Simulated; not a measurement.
# HfNi, a composed functional: a self-consistent calculation at fixed positions

Program: an electronic-structure code (development build), plane waves with its own PAW datasets. The cell is a known structure type with other elements put in, at an estimated volume. It was generated, and needn't be a real material.

## Input

Lengths are in Å, energies in eV and positions fractional. Keys for the starting density, mixing and convergence are left out.

```yaml
crystal:
  lattice:
    - [3.174651, 0.0, 0.0]
    - [0.0, 3.174651, 0.0]
    - [0.0, 0.0, 3.174651]
  atoms:
    - { symbol: Hf, position: [0.5, 0.5, 0.5] }
    - { symbol: Ni, position: [0.0, 0.0, 0.0] }
kpoints:
  mp_grid: { grid: [6, 6, 6], shift: [0.0, 0.0, 0.0] }
magnetization:
  spin_polarized: false
scf:
  occupations: { method: gaussian, width: 0.0839 }
  lower_state_search: "off"
hamiltonian:
  pseudopotentials: { kind: paw }
  xc: { exchange: slater, correlation: pbe }
basis:
  ecutwfc: 420
```

## Result

- Free energy: -21136.8775 eV per cell, -10568.4388 eV per atom (its zero depends on the PAW datasets)
- Energy extrapolated to zero smearing: -21136.8718 eV per cell
- Valence electrons: 44
- k-points at the start of the run: 20
- Spin: not polarised

Electrons near each atom are the smooth valence density's integral over a sphere (radii in Å: Hf 1.40, Ni 1.38). The spheres may overlap, only waves up to 11 Å⁻¹ are summed, and the values aren't ionic charges.

| Atom | Electrons |
|---|---|
| Hf 1 | 24.05 |
| Ni 2 | 17.84 |

Long-wave Fourier components of the smooth valence density, as the integral over the cell of the density times exp(-iG·r), in electrons:

| h k l | d, Å | Re | Im |
|---|---|---|---|
| 0 0 1 | 3.175 | -4.01 | 0.00 |
| 0 1 0 | 3.175 | -4.01 | 0.00 |
| 1 0 0 | 3.175 | -4.01 | 0.00 |
| 0 1 1 | 2.245 | 25.1 | 0.00 |
| 0 1 -1 | 2.245 | 25.1 | 0.00 |
| 1 0 1 | 2.245 | 25.1 | 0.00 |
| 1 0 -1 | 2.245 | 25.1 | 0.00 |
| 1 1 0 | 2.245 | 25.1 | 0.00 |
| 1 -1 0 | 2.245 | 25.1 | 0.00 |
| 1 1 1 | 1.833 | -1.33 | 0.00 |
| 1 1 -1 | 1.833 | -1.33 | 0.00 |
| 1 -1 1 | 1.833 | -1.33 | 0.00 |
| 1 -1 -1 | 1.833 | -1.33 | 0.00 |
| 0 0 2 | 1.587 | 17.0 | 0.00 |

This state isn't known to be the ground state. Spin polarisation was switched off, and a magnetic state may lie much lower.
